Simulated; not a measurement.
# Cl8Nb2, a composed functional: a self-consistent calculation at fixed positions

Program: an electronic-structure code (development build), plane waves with its own PAW datasets. The cell is a slab in vacuum. It was generated, and needn't be a real material.

## Input

Lengths are in Å, energies in eV and positions fractional. Keys for the starting density, mixing and convergence are left out.

```yaml
crystal:
  lattice:
    - [6.639243, 0.0, 0.0]
    - [-0.059858, 8.893612, 0.0]
    - [0.0, 0.0, 19.5329009]
  atoms:
    - { symbol: Cl, position: [0.628129, 0.299819, 0.45808083] }
    - { symbol: Cl, position: [0.627195, 0.94872, 0.43957037] }
    - { symbol: Cl, position: [0.880843, 0.627067, 0.54204058] }
    - { symbol: Cl, position: [0.369561, 0.087632, 0.56131441] }
    - { symbol: Cl, position: [0.872109, 0.093713, 0.56483678] }
    - { symbol: Cl, position: [0.378553, 0.630162, 0.54207839] }
    - { symbol: Cl, position: [0.12052, 0.335337, 0.45659554] }
    - { symbol: Cl, position: [0.111458, 0.904517, 0.43516322] }
    - { symbol: Nb, position: [0.357527, 0.102182, 0.44483103] }
    - { symbol: Nb, position: [0.903213, 0.11194, 0.44958714] }
kpoints:
  mp_grid: { grid: [3, 2, 1], shift: [0.0, 0.5, 0.0] }
magnetization:
  spin_polarized: false
scf:
  occupations: { method: fermi_dirac }
  lower_state_search: "off"
hamiltonian:
  pseudopotentials: { kind: paw }
  xc:
    exchange: { pbe: { weight: 1.0, kappa: 0.92, mu: 0.2784 } }
    correlation: pbe
efield:
  axis: 3
  dipole_correction: true
basis:
  ecutwfc: 420
```

## Result

- Free energy: -17934.2266 eV per cell, -1793.4227 eV per atom (its zero depends on the PAW datasets)
- Energy extrapolated to zero smearing: -17934.0613 eV per cell
- Valence electrons: 82
- k-points at the start of the run: 3
- Spin: not polarised

Electrons near each atom are the smooth valence density's integral over a sphere (radii in Å: Cl 1.28, Nb 1.40). The spheres may overlap, only waves up to 11 Å⁻¹ are summed, and the values aren't ionic charges.

| Atom | Electrons |
|---|---|
| Cl 1 | 6.24 |
| Cl 2 | 6.42 |
| Cl 3 | 5.96 |
| Cl 4 | 6.19 |
| Cl 5 | 6.20 |
| Cl 6 | 5.96 |
| Cl 7 | 6.20 |
| Cl 8 | 6.33 |
| Nb 9 | 11.46 |
| Nb 10 | 11.50 |

Long-wave Fourier components of the smooth valence density, as the integral over the cell of the density times exp(-iG·r), in electrons:

| h k l | d, Å | Re | Im |
|---|---|---|---|
| 0 0 1 | 19.533 | -76.1 | -8.04 |
| 0 0 2 | 9.767 | 60.1 | 14.5 |
| 0 1 0 | 8.894 | 26.0 | -17.9 |
| 0 1 1 | 8.094 | -28.8 | 9.74 |
| 0 1 -1 | 8.094 | -18.2 | 23.7 |
| 1 0 0 | 6.639 | 2.91 | -1.81 |
| 0 1 2 | 6.576 | 26.6 | -0.84 |
| 0 1 -2 | 6.576 | 6.66 | -26.0 |
| 0 0 3 | 6.511 | -38.1 | -18.2 |
| 1 0 1 | 6.286 | -3.57 | 0.90 |
| 1 0 -1 | 6.286 | -1.79 | 2.31 |
| 1 0 2 | 5.491 | 3.57 | 0.24 |
| 1 0 -2 | 5.491 | 0.55 | -2.35 |
| 1 -1 0 | 5.337 | -0.34 | -0.13 |

This state isn't known to be the ground state.
